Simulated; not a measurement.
# Ce3C6, r2SCAN: a self-consistent calculation at fixed positions

Program: an electronic-structure code (development build), plane waves with its own PAW datasets. The cell is a slab in vacuum. It was generated, and needn't be a real material.

## Input

Lengths are in Å, energies in eV and positions fractional. Keys for the starting density, mixing and convergence are left out.

```yaml
crystal:
  lattice:
    - [3.828513, 0.0, 0.0]
    - [1.851491, 6.476299, 0.0]
    - [0.0, 0.0, 21.45722662]
  atoms:
    - { symbol: Ce, position: [0.874978, 0.742711, 0.41547851] }
    - { symbol: Ce, position: [0.594964, 0.264322, 0.49905352] }
    - { symbol: Ce, position: [0.356226, 0.755576, 0.58974174] }
    - { symbol: C, position: [0.231159, 0.045991, 0.43280744] }
    - { symbol: C, position: [0.968575, 0.555555, 0.51909856] }
    - { symbol: C, position: [0.703744, 0.063074, 0.60386307] }
    - { symbol: C, position: [0.522114, 0.455365, 0.39613694] }
    - { symbol: C, position: [0.245345, 0.957964, 0.48195664] }
    - { symbol: C, position: [0.003197, 0.454015, 0.5703755] }
kpoints:
  mp_grid: { grid: [5, 3, 1], shift: [0.0, 0.0, 0.0] }
magnetization:
  spin_polarized: false
scf:
  occupations: { method: fermi_dirac }
  lower_state_search: standard
hamiltonian:
  pseudopotentials: { kind: paw }
  xc: r2scan
efield:
  axis: 3
  dipole_correction: true
  amplitude: 0.263
basis:
  ecutwfc: 500
```

## Result

- Free energy: -21270.4512 eV per cell, -2363.3835 eV per atom (its zero depends on the PAW datasets)
- Energy extrapolated to zero smearing: -21270.2083 eV per cell
- Valence electrons: 60
- k-points at the start of the run: 8
- Spin: not polarised

Electrons near each atom are the smooth valence density's integral over a sphere (radii in Å: Ce 1.40, C 1.06). The spheres may overlap, only waves up to 11 Å⁻¹ are summed, and the values aren't ionic charges.

| Atom | Electrons |
|---|---|
| Ce 1 | 9.24 |
| Ce 2 | 9.29 |
| Ce 3 | 9.21 |
| C 4 | 4.39 |
| C 5 | 4.29 |
| C 6 | 3.21 |
| C 7 | 3.27 |
| C 8 | 4.44 |
| C 9 | 4.18 |

Long-wave Fourier components of the smooth valence density, as its integral over the cell times exp(-iG·r), in electrons:

| h k l | d, Å | Re | Im |
|---|---|---|---|
| 0 0 1 | 21.457 | -53.2 | 0.29 |
| 0 0 2 | 10.729 | 35.6 | -0.29 |
| 0 0 3 | 7.152 | -14.5 | -0.12 |
| 0 1 0 | 6.476 | -1.04 | 6.67 |
| 0 1 1 | 6.200 | 0.87 | -3.63 |
| 0 1 -1 | 6.200 | 1.01 | -5.80 |
| 0 1 2 | 5.544 | -0.66 | -0.98 |
| 0 1 -2 | 5.544 | -0.72 | 0.40 |
| 0 0 4 | 5.364 | -2.40 | 0.78 |
| 0 1 3 | 4.801 | 0.53 | 4.63 |
| 0 1 -3 | 4.801 | 0.25 | 7.82 |
| 0 0 5 | 4.291 | 10.8 | -1.36 |
| 0 1 4 | 4.131 | -0.51 | -5.92 |
| 0 1 -4 | 4.131 | 0.21 | -15.6 |

This state isn't known to be the ground state.
